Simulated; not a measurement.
# F3KMn, a composed functional +U: a self-consistent calculation at fixed positions

Program: an electronic-structure code (development build), plane waves with its own PAW datasets. The cell is strained, with displaced atoms. It was generated, and needn't be a real material.

## Input

Lengths are in Å, energies in eV and positions fractional. Keys for the starting density, mixing and convergence are left out.

```yaml
crystal:
  lattice:
    - [4.25709, 0.089422, -0.015507]
    - [0.089422, 4.284364, -0.050182]
    - [-0.015507, -0.050182, 4.302779]
  atoms:
    - { symbol: F, position: [0.529296, 0.976112, 0.028332] }
    - { symbol: F, position: [0.064851, 0.44811, 0.077491] }
    - { symbol: F, position: [0.036608, 0.987248, 0.517393] }
    - { symbol: K, position: [0.516495, 0.505175, 0.527518] }
    - { symbol: Mn, position: [0.936397, 0.04913, 0.998509] }
kpoints:
  mp_grid: { grid: [4, 4, 4], shift: [0.0, 0.0, 0.5] }
magnetization:
  spin_polarized: false
scf:
  occupations: { method: fermi_dirac }
  lower_state_search: "off"
hamiltonian:
  pseudopotentials: { kind: paw }
  xc: { exchange: pbe, correlation: pbe }
  hubbard:
    projectors: all-electron-ortho-atomic
    sites: [{ species: Mn, l: d, u: 6.65, j: 0.44 }]
basis:
  ecutwfc: 420
```

## Result

- Free energy: -7859.1378 eV per cell, -1571.8276 eV per atom (its zero depends on the PAW datasets)
- Energy extrapolated to zero smearing: -7859.0740 eV per cell
- Valence electrons: 45
- k-points at the start of the run: 32
- Spin: not polarised

Electrons near each atom are the smooth valence density's integral over a sphere (radii in Å: F 0.96, K 1.40, Mn 1.40). The spheres may overlap, only waves up to 11 Å⁻¹ are summed, and the values aren't ionic charges.

| Atom | Electrons |
|---|---|
| F 1 | 6.76 |
| F 2 | 6.73 |
| F 3 | 6.68 |
| K 4 | 7.81 |
| Mn 5 | 14.81 |

Eigenvalues of the Hubbard occupation matrices (for one spin):

- Mn 5 3d: 0.08 0.10 0.54 1.00 1.00

Long-wave Fourier components of the smooth valence density, as its integral over the cell times exp(-iG·r), in electrons:

| h k l | d, Å | Re | Im |
|---|---|---|---|
| 0 0 1 | 4.302 | 11.2 | -2.16 |
| 0 1 0 | 4.281 | 11.6 | -4.06 |
| 1 0 0 | 4.254 | 10.5 | 2.57 |
| 1 1 0 | 3.083 | 9.94 | 0.07 |
| 0 1 -1 | 3.070 | 11.0 | -5.93 |
| 1 0 -1 | 3.035 | 9.14 | 5.48 |
| 1 0 1 | 3.015 | 7.43 | 2.26 |
| 0 1 1 | 3.000 | 9.33 | -3.20 |
| 1 -1 0 | 2.956 | 8.67 | 10.2 |
| 1 1 -1 | 2.531 | -9.34 | -1.89 |
| 1 1 1 | 2.481 | -8.38 | 7.13 |
| 1 -1 1 | 2.450 | -7.48 | 15.9 |
| 1 -1 -1 | 2.424 | -11.2 | 8.35 |
| 0 0 2 | 2.151 | 21.9 | -6.97 |

This state isn't known to be the ground state.
